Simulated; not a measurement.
# CaAu2O6, r2SCAN: a self-consistent calculation at fixed positions

Program: an electronic-structure code (development build), plane waves with its own PAW datasets. The cell is a known structure type with other elements put in, then strained and with its atoms displaced. It was generated, and needn't be a real material.

## Input

Lengths are in Å, energies in eV and positions fractional. Keys for the starting density, mixing and convergence are left out.

```yaml
crystal:
  lattice:
    - [2.564804, 4.407432, -0.011273]
    - [-2.572158, 4.411678, 0.008955]
    - [-0.019496, -0.00129, 4.941349]
  atoms:
    - { symbol: Ca, position: [0.022814, 0.982717, 0.004703] }
    - { symbol: Au, position: [0.317029, 0.361982, 0.462242] }
    - { symbol: Au, position: [0.678226, 0.646235, 0.509774] }
    - { symbol: O, position: [0.601771, 0.377482, 0.276246] }
    - { symbol: O, position: [0.982471, 0.63565, 0.288019] }
    - { symbol: O, position: [0.391305, 0.01035, 0.281049] }
    - { symbol: O, position: [0.993352, 0.377929, 0.733993] }
    - { symbol: O, position: [0.383327, 0.612959, 0.73301] }
    - { symbol: O, position: [0.619115, 0.001147, 0.735307] }
kpoints:
  mp_grid: { grid: [4, 4, 4], shift: [0.5, 0.5, 0.5] }
magnetization:
  spin_polarized: false
scf:
  occupations: { method: cold, width: 0.1025 }
  lower_state_search: "off"
hamiltonian:
  pseudopotentials: { kind: paw }
  xc: r2scan
basis:
  ecutwfc: 500
```

## Result

- Free energy: -31547.8494 eV per cell, -3505.3166 eV per atom (its zero depends on the PAW datasets)
- Energy extrapolated to zero smearing: -31547.8494 eV per cell
- Valence electrons: 84
- k-points at the start of the run: 32
- Spin: not polarised

Electrons near each atom are the smooth valence density's integral over a sphere (radii in Å: Ca 1.40, Au 1.40, O 0.95). The spheres may overlap, only waves up to 11 Å⁻¹ are summed, and the values aren't ionic charges.

| Atom | Electrons |
|---|---|
| Ca 1 | 8.48 |
| Au 2 | 19.24 |
| Au 3 | 18.91 |
| O 4 | 5.87 |
| O 5 | 5.90 |
| O 6 | 5.75 |
| O 7 | 5.72 |
| O 8 | 5.72 |
| O 9 | 5.58 |

Long-wave Fourier components of the smooth valence density, as its integral over the cell times exp(-iG·r), in electrons:

| h k l | d, Å | Re | Im |
|---|---|---|---|
| 0 0 1 | 4.941 | -27.4 | -2.54 |
| 0 1 0 | 4.442 | -15.6 | 0.96 |
| 1 0 0 | 4.436 | -10.8 | -0.53 |
| 1 1 0 | 4.410 | -10.8 | 0.98 |
| 0 1 1 | 3.314 | 19.3 | 0.48 |
| 1 0 -1 | 3.312 | 19.9 | -2.21 |
| 0 1 -1 | 3.293 | 24.4 | -0.94 |
| 1 1 -1 | 3.291 | 13.2 | -1.63 |
| 1 0 1 | 3.289 | 13.3 | 0.24 |
| 1 1 1 | 3.289 | 21.9 | 1.02 |
| 1 -1 0 | 2.568 | 13.9 | -1.14 |
| 1 2 0 | 2.553 | 12.0 | -0.35 |
| 2 1 0 | 2.550 | 13.4 | -2.24 |
| 0 0 2 | 2.471 | 0.58 | 5.02 |

This state isn't known to be the ground state.
